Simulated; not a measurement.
# RhPd, r2SCAN: a self-consistent calculation at fixed positions

Program: an electronic-structure code (development build), plane waves with its own PAW datasets. The cell is a known structure type with other elements put in, then strained and with its atoms displaced. It was generated, and needn't be a real material.

## Input

Lengths are in Å, energies in eV and positions fractional. Keys for the starting density, mixing and convergence are left out.

```yaml
crystal:
  lattice:
    - [3.00088, -0.030192, 0.015766]
    - [-0.030192, 3.017999, 0.003435]
    - [0.015766, 0.003435, 3.032576]
  atoms:
    - { symbol: Rh, position: [0.991242, 0.997826, 0.966231] }
    - { symbol: Pd, position: [0.480244, 0.489141, 0.462773] }
kpoints:
  mp_grid: { grid: [6, 6, 6], shift: [0.5, 0.0, 0.5] }
magnetization:
  spin_polarized: false
scf:
  occupations: { method: fermi_dirac }
  lower_state_search: "off"
hamiltonian:
  pseudopotentials: { kind: paw }
  xc: r2scan
basis:
  ecutwfc: 500
```

## Result

- Free energy: -13400.3995 eV per cell, -6700.1998 eV per atom (its zero depends on the PAW datasets)
- Energy extrapolated to zero smearing: -13400.3480 eV per cell
- Valence electrons: 35
- k-points at the start of the run: 108
- Spin: not polarised

Electrons near each atom are the smooth valence density's integral over a sphere (radii in Å: Rh 1.40, Pd 1.40). The spheres may overlap, only waves up to 11 Å⁻¹ are summed, and the values aren't ionic charges.

| Atom | Electrons |
|---|---|
| Rh 1 | 16.40 |
| Pd 2 | 17.62 |

Long-wave Fourier components of the smooth valence density, as its integral over the cell times exp(-iG·r), in electrons:

| h k l | d, Å | Re | Im |
|---|---|---|---|
| 0 0 1 | 3.032 | -0.87 | -0.45 |
| 0 1 0 | 3.018 | -0.92 | -0.65 |
| 1 0 0 | 3.000 | -0.87 | -0.85 |
| 1 -1 0 | 2.149 | 15.6 | 0.76 |
| 1 0 1 | 2.144 | 14.8 | 4.81 |
| 0 1 1 | 2.142 | 15.0 | 4.07 |
| 0 1 -1 | 2.136 | 15.2 | -2.79 |
| 1 0 -1 | 2.122 | 15.2 | -2.02 |
| 1 1 0 | 2.107 | 15.0 | 2.02 |
| 1 -1 1 | 1.758 | -0.53 | -0.36 |
| 1 -1 -1 | 1.749 | -0.58 | 0.14 |
| 1 1 1 | 1.738 | -0.28 | -0.95 |
| 1 1 -1 | 1.723 | -0.63 | -0.49 |
| 0 0 2 | 1.516 | 7.46 | 3.58 |

This state isn't known to be the ground state.
